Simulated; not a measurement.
# Mn2V4O8, BLYP +U: a self-consistent calculation at fixed positions

Program: an electronic-structure code (development build), plane waves with its own PAW datasets. The cell matches entry 9014940 of the Crystallography Open Database, at 1.002 times its volume per atom.

## Input

Lengths are in Å, energies in eV and positions fractional. Keys for the starting density, mixing and convergence are left out.

```yaml
crystal:
  lattice:
    - [0.0, 4.26211933, 4.26211933]
    - [4.26211933, 0.0, 4.26211933]
    - [4.26211933, 4.26211933, 0.0]
  atoms:
    - { symbol: Mn, position: [0.0, 0.0, 0.0], spin: 4.5 }
    - { symbol: Mn, position: [0.25, 0.25, 0.25], spin: -4.5 }
    - { symbol: V, position: [0.625, 0.625, 0.625], spin: 2.0 }
    - { symbol: V, position: [0.125, 0.625, 0.625], spin: -2.0 }
    - { symbol: V, position: [0.625, 0.625, 0.125], spin: 2.0 }
    - { symbol: V, position: [0.625, 0.125, 0.625], spin: -2.0 }
    - { symbol: O, position: [0.3883, 0.3883, 0.3883], spin: 0.0 }
    - { symbol: O, position: [0.4149, 0.8617, 0.8617], spin: 0.0 }
    - { symbol: O, position: [0.3883, 0.3883, 0.8351], spin: 0.0 }
    - { symbol: O, position: [0.8617, 0.4149, 0.8617], spin: 0.0 }
    - { symbol: O, position: [0.8351, 0.3883, 0.3883], spin: 0.0 }
    - { symbol: O, position: [0.8617, 0.8617, 0.8617], spin: 0.0 }
    - { symbol: O, position: [0.3883, 0.8351, 0.3883], spin: 0.0 }
    - { symbol: O, position: [0.8617, 0.8617, 0.4149], spin: 0.0 }
kpoints:
  mp_grid: { grid: [4, 4, 4], shift: [0.0, 0.0, 0.0] }
magnetization:
  spin_polarized: true
scf:
  occupations: { method: cold, width: 0.0146 }
hamiltonian:
  pseudopotentials: { kind: paw }
  xc: blyp
  hubbard:
    projectors: all-electron-ortho-atomic
    sites:
      - { species: Mn, l: d, u: 7.53, j: 0.76 }
      - { species: V, l: d, u: 7.31, j: 0.65 }
basis:
  ecutwfc: 420
```

## Result

- Free energy: -24036.8118 eV per cell, -1716.9151 eV per atom (its zero depends on the PAW datasets)
- Energy extrapolated to zero smearing: -24036.8118 eV per cell
- Valence electrons: 130
- k-points at the start of the run: 36 (the crystal's symmetry wasn't imposed)
- Spin: collinear
- Total spin moment of the cell: about 0.0 μB

Electrons near each atom are the smooth valence density's integral over a sphere (radii in Å: Mn 1.40, V 1.40, O 0.95). The spheres may overlap, only waves up to 11 Å⁻¹ are summed, and the values aren't ionic charges. The spin moments are the program's own, from other spheres that don't overlap.

| Atom | Electrons | Spin moment, μB |
|---|---|---|
| Mn 1 | 14.33 | 4.09 |
| Mn 2 | 14.33 | -4.09 |
| V 3 | 12.68 | 1.54 |
| V 4 | 12.68 | -1.54 |
| V 5 | 12.68 | 1.54 |
| V 6 | 12.69 | -1.54 |
| O 7 | 5.84 | -0.03 |
| O 8 | 5.84 | 0.02 |
| O 9 | 5.84 | -0.02 |
| O 10 | 5.84 | 0.03 |
| O 11 | 5.84 | -0.01 |
| O 12 | 5.84 | 0.01 |
| O 13 | 5.84 | -0.01 |
| O 14 | 5.84 | 0.01 |

Long-wave Fourier components of the smooth valence density, as its integral over the cell times exp(-iG·r), in electrons:

| h k l | d, Å | Re | Im |
|---|---|---|---|
| 0 0 1 | 4.921 | -6.13 | 6.13 |
| 0 1 0 | 4.921 | -6.17 | 6.18 |
| 1 0 0 | 4.921 | -6.13 | 6.13 |
| 1 1 1 | 4.921 | -6.15 | -6.15 |
| 1 0 1 | 4.262 | 0.00 | 0.05 |
| 0 1 -1 | 3.014 | 21.8 | 0.00 |
| 1 0 -1 | 3.014 | 21.7 | 0.00 |
| 1 1 2 | 3.014 | 21.8 | 0.00 |
| 1 2 1 | 3.014 | 21.7 | 0.00 |
| 1 -1 0 | 3.014 | 21.8 | 0.00 |
| 2 1 1 | 3.014 | 21.8 | 0.00 |
| 1 1 -1 | 2.570 | 18.7 | -18.7 |
| 1 2 0 | 2.570 | 18.8 | 18.8 |
| 2 1 0 | 2.570 | 18.6 | 18.6 |

This state isn't known to be the ground state.
